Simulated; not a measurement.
# SnK2Cl6, PBE: a self-consistent calculation at fixed positions

Program: an electronic-structure code (development build), plane waves with its own PAW datasets. The cell is a known structure type with other elements put in, at an estimated volume. It was generated, and needn't be a real material.

## Input

Lengths are in Å, energies in eV and positions fractional. Keys for the starting density, mixing and convergence are left out.

```yaml
crystal:
  lattice:
    - [0.0, 5.069495, 5.069495]
    - [5.069495, 0.0, 5.069495]
    - [5.069495, 5.069495, 0.0]
  atoms:
    - { symbol: Sn, position: [0.0, 0.0, 0.0] }
    - { symbol: K, position: [0.25, 0.25, 0.25] }
    - { symbol: K, position: [0.75, 0.75, 0.75] }
    - { symbol: Cl, position: [0.765, 0.235, 0.235] }
    - { symbol: Cl, position: [0.235, 0.765, 0.235] }
    - { symbol: Cl, position: [0.235, 0.765, 0.765] }
    - { symbol: Cl, position: [0.765, 0.235, 0.765] }
    - { symbol: Cl, position: [0.235, 0.235, 0.765] }
    - { symbol: Cl, position: [0.765, 0.765, 0.235] }
kpoints:
  mp_grid: { grid: [3, 3, 3], shift: [0.0, 0.0, 0.0] }
magnetization:
  spin_polarized: false
scf:
  occupations: { method: fermi_dirac }
  lower_state_search: "off"
hamiltonian:
  pseudopotentials: { kind: paw }
  xc: pbe
basis:
  ecutwfc: 420
```

## Result

- Free energy: -15589.6485 eV per cell, -1732.1832 eV per atom (its zero depends on the PAW datasets)
- Energy extrapolated to zero smearing: -15589.6485 eV per cell
- Valence electrons: 74
- k-points at the start of the run: 4
- Spin: not polarised

Electrons near each atom are the smooth valence density's integral over a sphere (radii in Å: Sn 1.40, K 1.40, Cl 1.28). The spheres may overlap, only waves up to 11 Å⁻¹ are summed, and the values aren't ionic charges.

| Atom | Electrons |
|---|---|
| Sn 1 | 12.49 |
| K 2 | 7.78 |
| K 3 | 7.78 |
| Cl 4 | 6.26 |
| Cl 5 | 6.26 |
| Cl 6 | 6.26 |
| Cl 7 | 6.26 |
| Cl 8 | 6.26 |
| Cl 9 | 6.26 |

Long-wave Fourier components of the smooth valence density, as its integral over the cell times exp(-iG·r), in electrons:

| h k l | d, Å | Re | Im |
|---|---|---|---|
| 0 0 1 | 5.854 | 14.9 | 0.00 |
| 0 1 0 | 5.854 | 14.9 | 0.00 |
| 1 0 0 | 5.854 | 14.9 | 0.00 |
| 1 1 1 | 5.854 | 14.9 | 0.00 |
| 0 1 1 | 5.069 | 8.41 | 0.00 |
| 1 0 1 | 5.069 | 8.41 | 0.00 |
| 1 1 0 | 5.069 | 8.41 | 0.00 |
| 0 1 -1 | 3.585 | 12.2 | 0.00 |
| 1 0 -1 | 3.585 | 12.2 | 0.00 |
| 1 1 2 | 3.585 | 12.2 | 0.00 |
| 1 -1 0 | 3.585 | 12.2 | 0.00 |
| 1 2 1 | 3.585 | 12.2 | 0.00 |
| 2 1 1 | 3.585 | 12.2 | 0.00 |
| 0 1 2 | 3.057 | 7.49 | 0.00 |

This state isn't known to be the ground state.
